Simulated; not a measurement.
# Os2B4, PBEsol: a self-consistent calculation at fixed positions

Program: an electronic-structure code (development build), plane waves with its own PAW datasets. The cell matches entry 1510804 of the Crystallography Open Database, at 0.996 times its volume per atom.

## Input

Lengths are in Å, energies in eV and positions fractional. Keys for the starting density, mixing and convergence are left out.

```yaml
crystal:
  lattice:
    - [4.677624, 0.0, 0.0]
    - [0.0, 2.868091, 0.0]
    - [0.0, 0.0, 4.070452]
  atoms:
    - { symbol: Os, position: [0.0, 0.0, 0.1535] }
    - { symbol: Os, position: [0.5, 0.5, 0.8465] }
    - { symbol: B, position: [0.808, 0.0, 0.632] }
    - { symbol: B, position: [0.192, 0.0, 0.632] }
    - { symbol: B, position: [0.308, 0.5, 0.368] }
    - { symbol: B, position: [0.692, 0.5, 0.368] }
kpoints:
  mp_grid: { grid: [4, 6, 5], shift: [0.0, 0.5, 0.5] }
magnetization:
  spin_polarized: false
scf:
  occupations: { method: fermi_dirac }
  lower_state_search: "off"
hamiltonian:
  pseudopotentials: { kind: paw }
  xc: pbesol
basis:
  ecutwfc: 420
```

## Result

- Free energy: -23114.1573 eV per cell, -3852.3595 eV per atom (its zero depends on the PAW datasets)
- Energy extrapolated to zero smearing: -23114.1273 eV per cell
- Valence electrons: 44
- k-points at the start of the run: 27
- Spin: not polarised

Electrons near each atom are the smooth valence density's integral over a sphere (radii in Å: Os 1.40, B 1.15). The spheres may overlap, only waves up to 11 Å⁻¹ are summed, and the values aren't ionic charges.

| Atom | Electrons |
|---|---|
| Os 1 | 15.43 |
| Os 2 | 15.43 |
| B 3 | 3.43 |
| B 4 | 3.43 |
| B 5 | 3.43 |
| B 6 | 3.43 |

Long-wave Fourier components of the smooth valence density, as its integral over the cell times exp(-iG·r), in electrons:

| h k l | d, Å | Re | Im |
|---|---|---|---|
| 0 0 1 | 4.071 | 7.86 | 0.00 |
| 1 0 1 | 3.071 | 0.00 | -13.8 |
| 1 0 -1 | 3.071 | 0.00 | 13.8 |
| 1 1 0 | 2.445 | 15.5 | 0.00 |
| 1 -1 0 | 2.445 | 15.5 | 0.00 |
| 0 1 1 | 2.345 | 0.00 | -8.52 |
| 0 1 -1 | 2.345 | 0.00 | 8.52 |
| 2 0 0 | 2.339 | 10.8 | 0.00 |
| 1 1 1 | 2.096 | 5.62 | 0.00 |
| 1 1 -1 | 2.096 | 5.62 | 0.00 |
| 1 -1 1 | 2.096 | 5.62 | 0.00 |
| 1 -1 -1 | 2.096 | 5.62 | 0.00 |
| 0 0 2 | 2.035 | -4.11 | 0.00 |
| 2 0 1 | 2.028 | 6.97 | 0.00 |

This state isn't known to be the ground state.
